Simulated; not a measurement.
# ZrTe, r2SCAN: a self-consistent calculation at fixed positions

Program: an electronic-structure code (development build), plane waves with its own PAW datasets. The cell is a known structure type with other elements put in, at an estimated volume, with no exact symmetry. It was generated, and needn't be a real material.

## Input

Lengths are in Å, energies in eV and positions fractional. Keys for the starting density, mixing and convergence are left out.

```yaml
crystal:
  lattice:
    - [-0.03854208, 2.86548257, 2.83779451]
    - [2.86964926, -0.0443007, 2.84355413]
    - [2.84355313, 2.84514506, -0.01820457]
  atoms:
    - { symbol: Zr, position: [0.463541, 0.542781, 0.499134] }
    - { symbol: Te, position: [0.01706, 0.983623, 0.012788] }
kpoints:
  mp_grid: { grid: [5, 5, 5], shift: [0.0, 0.5, 0.5] }
magnetization:
  spin_polarized: false
scf:
  occupations: { method: fermi_dirac }
  lower_state_search: "off"
hamiltonian:
  pseudopotentials: { kind: paw }
  xc: r2scan
basis:
  ecutwfc: 500
```

## Result

- Free energy: -11190.8319 eV per cell, -5595.4160 eV per atom (its zero depends on the PAW datasets)
- Energy extrapolated to zero smearing: -11190.8013 eV per cell
- Valence electrons: 28
- k-points at the start of the run: 63
- Spin: not polarised

Electrons near each atom are the smooth valence density's integral over a sphere (radii in Å: Zr 1.40, Te 1.40). The spheres may overlap, only waves up to 11 Å⁻¹ are summed, and the values aren't ionic charges.

| Atom | Electrons |
|---|---|
| Zr 1 | 10.14 |
| Te 2 | 14.47 |

Long-wave Fourier components of the smooth valence density, as the integral over the cell of the density times exp(-iG·r), in electrons:

| h k l | d, Å | Re | Im |
|---|---|---|---|
| 0 1 0 | 3.340 | 3.83 | 2.88 |
| 1 0 0 | 3.331 | 3.76 | -2.66 |
| 0 0 1 | 3.300 | 3.61 | -0.87 |
| 1 1 1 | 3.272 | 3.60 | -0.64 |
| 1 0 1 | 2.877 | 14.3 | -0.35 |
| 0 1 1 | 2.875 | 14.4 | -1.27 |
| 1 1 0 | 2.850 | 14.5 | -0.26 |
| 1 -1 0 | 2.057 | 9.01 | 0.29 |
| 0 1 -1 | 2.033 | 9.14 | 0.24 |
| 1 0 -1 | 2.029 | 9.27 | 0.55 |
| 1 2 1 | 2.019 | 9.14 | -0.85 |
| 2 1 1 | 2.016 | 9.07 | -0.54 |
| 1 1 2 | 2.011 | 9.11 | -1.09 |
| 1 -1 1 | 1.747 | 2.62 | -2.50 |

This state isn't known to be the ground state.
